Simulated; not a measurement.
# H4O4Pb4Br4, r2SCAN: a self-consistent calculation at fixed positions

Program: an electronic-structure code (development build), plane waves with its own PAW datasets. The cell is disordered. It was generated, and needn't be a real material.

## Input

Lengths are in Å, energies in eV and positions fractional. Keys for the starting density, mixing and convergence are left out.

```yaml
crystal:
  lattice:
    - [6.562619, 0.588402, -0.464966]
    - [0.366974, 7.120834, 0.851683]
    - [-0.178145, 0.621401, 6.897985]
  atoms:
    - { symbol: H, position: [0.698881, 0.914487, 0.412348] }
    - { symbol: H, position: [0.276698, 0.501132, 0.075611] }
    - { symbol: H, position: [0.953442, 0.624691, 0.89559] }
    - { symbol: H, position: [0.434593, 0.709712, 0.668947] }
    - { symbol: O, position: [0.996156, 0.068121, 0.281065] }
    - { symbol: O, position: [0.164081, 0.810211, 0.173673] }
    - { symbol: O, position: [0.629958, 0.072918, 0.594908] }
    - { symbol: O, position: [0.37227, 0.976486, 0.428717] }
    - { symbol: Pb, position: [0.578896, 0.227311, 0.181955] }
    - { symbol: Pb, position: [0.031995, 0.706196, 0.540876] }
    - { symbol: Pb, position: [0.264032, 0.977897, 0.809485] }
    - { symbol: Pb, position: [0.55233, 0.627756, 0.35411] }
    - { symbol: Br, position: [0.974501, 0.441168, 0.224561] }
    - { symbol: Br, position: [0.408273, 0.383212, 0.733998] }
    - { symbol: Br, position: [0.780852, 0.867396, 0.023536] }
    - { symbol: Br, position: [0.868701, 0.308046, 0.690017] }
kpoints:
  mp_grid: { grid: [3, 3, 3], shift: [0.0, 0.0, 0.5] }
magnetization:
  spin_polarized: false
scf:
  occupations: { method: fermi_dirac }
  lower_state_search: "off"
hamiltonian:
  pseudopotentials: { kind: paw }
  xc: r2scan
basis:
  ecutwfc: 500
```

## Result

- Free energy: -61174.1041 eV per cell, -3823.3815 eV per atom (its zero depends on the PAW datasets)
- Energy extrapolated to zero smearing: -61173.9718 eV per cell
- Valence electrons: 112
- k-points at the start of the run: 14
- Spin: not polarised

Electrons near each atom are the smooth valence density's integral over a sphere (radii in Å: H 0.66, O 0.95, Pb 1.40, Br 1.40). The spheres may overlap, only waves up to 11 Å⁻¹ are summed, and the values aren't ionic charges.

| Atom | Electrons |
|---|---|
| H 1 | 0.47 |
| H 2 | 0.47 |
| H 3 | 0.45 |
| H 4 | 0.51 |
| O 5 | 5.25 |
| O 6 | 5.32 |
| O 7 | 5.26 |
| O 8 | 5.28 |
| Pb 9 | 11.74 |
| Pb 10 | 11.75 |
| Pb 11 | 11.71 |
| Pb 12 | 11.79 |
| Br 13 | 5.93 |
| Br 14 | 6.03 |
| Br 15 | 5.94 |
| Br 16 | 6.01 |

Long-wave Fourier components of the smooth valence density, as its integral over the cell times exp(-iG·r), in electrons:

| h k l | d, Å | Re | Im |
|---|---|---|---|
| 0 1 0 | 6.945 | 11.1 | 5.93 |
| 0 0 1 | 6.733 | -13.5 | -11.0 |
| 1 0 0 | 6.503 | -4.68 | -1.81 |
| 0 1 1 | 5.473 | 7.56 | -3.65 |
| 1 1 0 | 5.156 | 9.16 | 2.76 |
| 1 0 -1 | 4.980 | -10.1 | -4.71 |
| 1 0 1 | 4.424 | 10.5 | 2.60 |
| 1 -1 0 | 4.422 | -11.9 | -19.1 |
| 0 1 -1 | 4.377 | 2.00 | -13.4 |
| 1 1 1 | 4.238 | 1.65 | -5.65 |
| 1 -1 -1 | 4.138 | 0.79 | 2.85 |
| 1 1 -1 | 3.962 | 0.54 | 9.20 |
| 0 2 0 | 3.473 | 0.00 | -4.12 |
| 0 2 1 | 3.406 | -9.90 | 22.1 |

This state isn't known to be the ground state.
